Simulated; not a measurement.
# FeO3Pb, LDA: a self-consistent calculation at fixed positions

Program: an electronic-structure code (development build), plane waves with its own PAW datasets. The cell is a known structure type with other elements put in, at an estimated volume. It was generated, and needn't be a real material.

## Input

Lengths are in Å, energies in eV and positions fractional. Keys for the starting density, mixing and convergence are left out.

```yaml
crystal:
  lattice:
    - [3.95932617, 0.0, 0.0]
    - [0.0, 3.95932617, 0.0]
    - [0.0, 0.0, 3.95932617]
  atoms:
    - { symbol: Fe, position: [0.0, 0.0, 0.0], spin: 4.0 }
    - { symbol: O, position: [0.5, 0.0, 0.0] }
    - { symbol: O, position: [0.0, 0.5, 0.0] }
    - { symbol: O, position: [0.0, 0.0, 0.5] }
    - { symbol: Pb, position: [0.5, 0.5, 0.5] }
kpoints:
  mp_grid: { grid: [5, 5, 5], shift: [0.0, 0.0, 0.0] }
magnetization:
  spin_polarized: true
scf:
  occupations: { method: gaussian, width: 0.0187 }
hamiltonian:
  pseudopotentials: { kind: paw }
  xc: lda
basis:
  ecutwfc: 420
```

## Result

- Free energy: -17685.8217 eV per cell, -3537.1643 eV per atom (its zero depends on the PAW datasets)
- Energy extrapolated to zero smearing: -17685.8213 eV per cell
- Valence electrons: 48
- k-points at the start of the run: 10
- Spin: collinear
- Total spin moment of the cell: about 3.8 μB

Electrons near each atom are the smooth valence density's integral over a sphere (radii in Å: Fe 1.40, O 0.95, Pb 1.40). The spheres may overlap, only waves up to 11 Å⁻¹ are summed, and the values aren't ionic charges. The spin moments are the program's own, from other spheres that don't overlap.

| Atom | Electrons | Spin moment, μB |
|---|---|---|
| Fe 1 | 16.15 | 2.83 |
| O 2 | 5.55 | 0.19 |
| O 3 | 5.55 | 0.19 |
| O 4 | 5.55 | 0.19 |
| Pb 5 | 11.75 | 0.03 |

Long-wave Fourier components of the smooth valence density, as its integral over the cell times exp(-iG·r), in electrons:

| h k l | d, Å | Re | Im |
|---|---|---|---|
| 0 0 1 | 3.959 | 8.43 | 0.00 |
| 0 1 0 | 3.959 | 8.43 | 0.00 |
| 1 0 0 | 3.959 | 8.43 | 0.00 |
| 0 1 1 | 2.800 | 13.4 | 0.00 |
| 0 1 -1 | 2.800 | 13.4 | 0.00 |
| 1 0 1 | 2.800 | 13.4 | 0.00 |
| 1 0 -1 | 2.800 | 13.4 | 0.00 |
| 1 1 0 | 2.800 | 13.4 | 0.00 |
| 1 -1 0 | 2.800 | 13.4 | 0.00 |
| 1 1 1 | 2.286 | -6.51 | 0.00 |
| 1 1 -1 | 2.286 | -6.51 | 0.00 |
| 1 -1 1 | 2.286 | -6.51 | 0.00 |
| 1 -1 -1 | 2.286 | -6.51 | 0.00 |
| 0 0 2 | 1.980 | 21.2 | 0.00 |

This state isn't known to be the ground state.
